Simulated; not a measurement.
# Pt4Pb2La4, r2SCANh: a self-consistent calculation at fixed positions

Program: an electronic-structure code (development build), plane waves with its own PAW datasets. The cell is a known structure type with other elements put in, at an estimated volume. It was generated, and needn't be a real material.

## Input

Lengths are in Å, energies in eV and positions fractional. Keys for the starting density, mixing and convergence are left out.

```yaml
crystal:
  lattice:
    - [7.943323, 0.0, 0.0]
    - [0.0, 7.943323, 0.0]
    - [0.0, 0.0, 3.929853]
  atoms:
    - { symbol: Pt, position: [0.3767, 0.8767, 0.0] }
    - { symbol: Pt, position: [0.1233, 0.3767, 0.0] }
    - { symbol: Pt, position: [0.6233, 0.1233, 0.0] }
    - { symbol: Pt, position: [0.8767, 0.6233, 0.0] }
    - { symbol: Pb, position: [0.0, 0.0, 0.0] }
    - { symbol: Pb, position: [0.5, 0.5, 0.0] }
    - { symbol: La, position: [0.1778, 0.6778, 0.5] }
    - { symbol: La, position: [0.3222, 0.1778, 0.5] }
    - { symbol: La, position: [0.8222, 0.3222, 0.5] }
    - { symbol: La, position: [0.6778, 0.8222, 0.5] }
kpoints:
  mp_grid: { grid: [1, 1, 3], shift: [0, 0, 0] }
magnetization:
  spin_polarized: false
scf:
  occupations: { method: fermi_dirac, width: 0.0469 }
hamiltonian:
  pseudopotentials: { kind: paw }
  xc: r2scanh
basis:
  ecutwfc: 500
```

## Result

The hybrid ran on the mesh above. Its free energy and density were then corrected to a 3×3×5 mesh, by adding the change that an r2SCAN run showed between the two meshes.

- Free energy: -99051.6242 eV per cell, -9905.1624 eV per atom (its zero depends on the PAW datasets)
- Valence electrons: 144
- k-points at the start of the run: 2
- Spin: not polarised

Electrons near each atom are the smooth valence density's integral over a sphere (radii in Å: Pt 1.40, Pb 1.40, La 1.40). The spheres may overlap, only waves up to 11 Å⁻¹ are summed, and the values aren't ionic charges.

| Atom | Electrons |
|---|---|
| Pt 1 | 17.11 |
| Pt 2 | 17.11 |
| Pt 3 | 17.11 |
| Pt 4 | 17.11 |
| Pb 5 | 12.09 |
| Pb 6 | 12.09 |
| La 7 | 8.22 |
| La 8 | 8.22 |
| La 9 | 8.22 |
| La 10 | 8.22 |

Long-wave Fourier components of the smooth valence density, as its integral over the cell times exp(-iG·r), in electrons:

| h k l | d, Å | Re | Im |
|---|---|---|---|
| 1 1 0 | 5.617 | -14.8 | 0.00 |
| 1 -1 0 | 5.617 | -14.8 | 0.00 |
| 0 2 0 | 3.972 | 5.72 | 0.00 |
| 2 0 0 | 3.972 | 5.72 | 0.00 |
| 0 0 1 | 3.930 | 49.5 | 0.00 |
| 1 2 0 | 3.552 | 20.6 | 0.00 |
| 1 -2 0 | 3.552 | -20.6 | 0.00 |
| 2 1 0 | 3.552 | -20.6 | 0.00 |
| 2 -1 0 | 3.552 | 20.6 | 0.00 |
| 1 1 1 | 3.220 | -4.30 | 0.00 |
| 1 1 -1 | 3.220 | -4.30 | 0.00 |
| 1 -1 1 | 3.220 | -4.30 | 0.00 |
| 1 -1 -1 | 3.220 | -4.30 | 0.00 |
| 2 2 0 | 2.808 | 19.2 | 0.00 |

This state isn't known to be the ground state.
